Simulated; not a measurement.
# K2Cs6, a composed functional: a self-consistent calculation at fixed positions

Program: an electronic-structure code (development build), plane waves with its own PAW datasets. The cell is a known structure type with other elements put in, at an estimated volume. It was generated, and needn't be a real material.

## Input

Lengths are in Å, energies in eV and positions fractional. Keys for the starting density, mixing and convergence are left out.

```yaml
crystal:
  lattice:
    - [6.410197, 0.0, 0.0]
    - [-3.205098, 5.551398, 0.0]
    - [0.0, 0.0, 11.365072]
  atoms:
    - { symbol: K, position: [0.3333, 0.6667, 0.25] }
    - { symbol: K, position: [0.6666, 0.3333, 0.75] }
    - { symbol: Cs, position: [0.0, 0.0, 0.25] }
    - { symbol: Cs, position: [0.0, 0.0, 0.75] }
    - { symbol: Cs, position: [0.3333, 0.6667, 0.5833] }
    - { symbol: Cs, position: [0.6666, 0.3333, 0.0833] }
    - { symbol: Cs, position: [0.3333, 0.6667, 0.9167] }
    - { symbol: Cs, position: [0.6667, 0.3334, 0.4167] }
kpoints:
  mp_grid: { grid: [3, 3, 2], shift: [0.0, 0.0, 0.0] }
magnetization:
  spin_polarized: false
scf:
  occupations: { method: fermi_dirac }
  lower_state_search: "off"
hamiltonian:
  pseudopotentials: { kind: paw }
  xc:
    exchange: { pbe: { weight: 1.0, kappa: 0.769, mu: 0.2083 } }
    correlation: lda
basis:
  ecutwfc: 420
```

## Result

- Free energy: -37439.6768 eV per cell, -4679.9596 eV per atom (its zero depends on the PAW datasets)
- Energy extrapolated to zero smearing: -37439.5247 eV per cell
- Valence electrons: 72
- k-points at the start of the run: 10
- Spin: not polarised

Electrons near each atom are the smooth valence density's integral over a sphere (radii in Å: K 1.40, Cs 1.40). The spheres may overlap, only waves up to 11 Å⁻¹ are summed, and the values aren't ionic charges.

| Atom | Electrons |
|---|---|
| K 1 | 7.91 |
| K 2 | 7.91 |
| Cs 3 | 6.72 |
| Cs 4 | 6.72 |
| Cs 5 | 6.72 |
| Cs 6 | 6.72 |
| Cs 7 | 6.72 |
| Cs 8 | 6.72 |

Long-wave Fourier components of the smooth valence density, as its integral over the cell times exp(-iG·r), in electrons:

| h k l | d, Å | Re | Im |
|---|---|---|---|
| 0 0 2 | 5.683 | -14.5 | 0.00 |
| 0 1 0 | 5.551 | -7.17 | 0.00 |
| 1 0 0 | 5.551 | -7.17 | 0.00 |
| 1 -1 0 | 5.551 | -7.18 | -0.01 |
| 0 1 1 | 4.988 | 2.12 | 0.00 |
| 0 1 -1 | 4.988 | -2.11 | 0.00 |
| 1 0 1 | 4.988 | -2.12 | 0.00 |
| 1 0 -1 | 4.988 | 2.11 | 0.00 |
| 1 -1 1 | 4.988 | 2.11 | 0.00 |
| 1 -1 -1 | 4.988 | -2.11 | 0.00 |
| 0 1 2 | 3.971 | -7.48 | 0.00 |
| 0 1 -2 | 3.971 | -7.48 | 0.00 |
| 1 0 2 | 3.971 | -7.48 | 0.00 |
| 1 0 -2 | 3.971 | -7.47 | 0.00 |

This state isn't known to be the ground state.
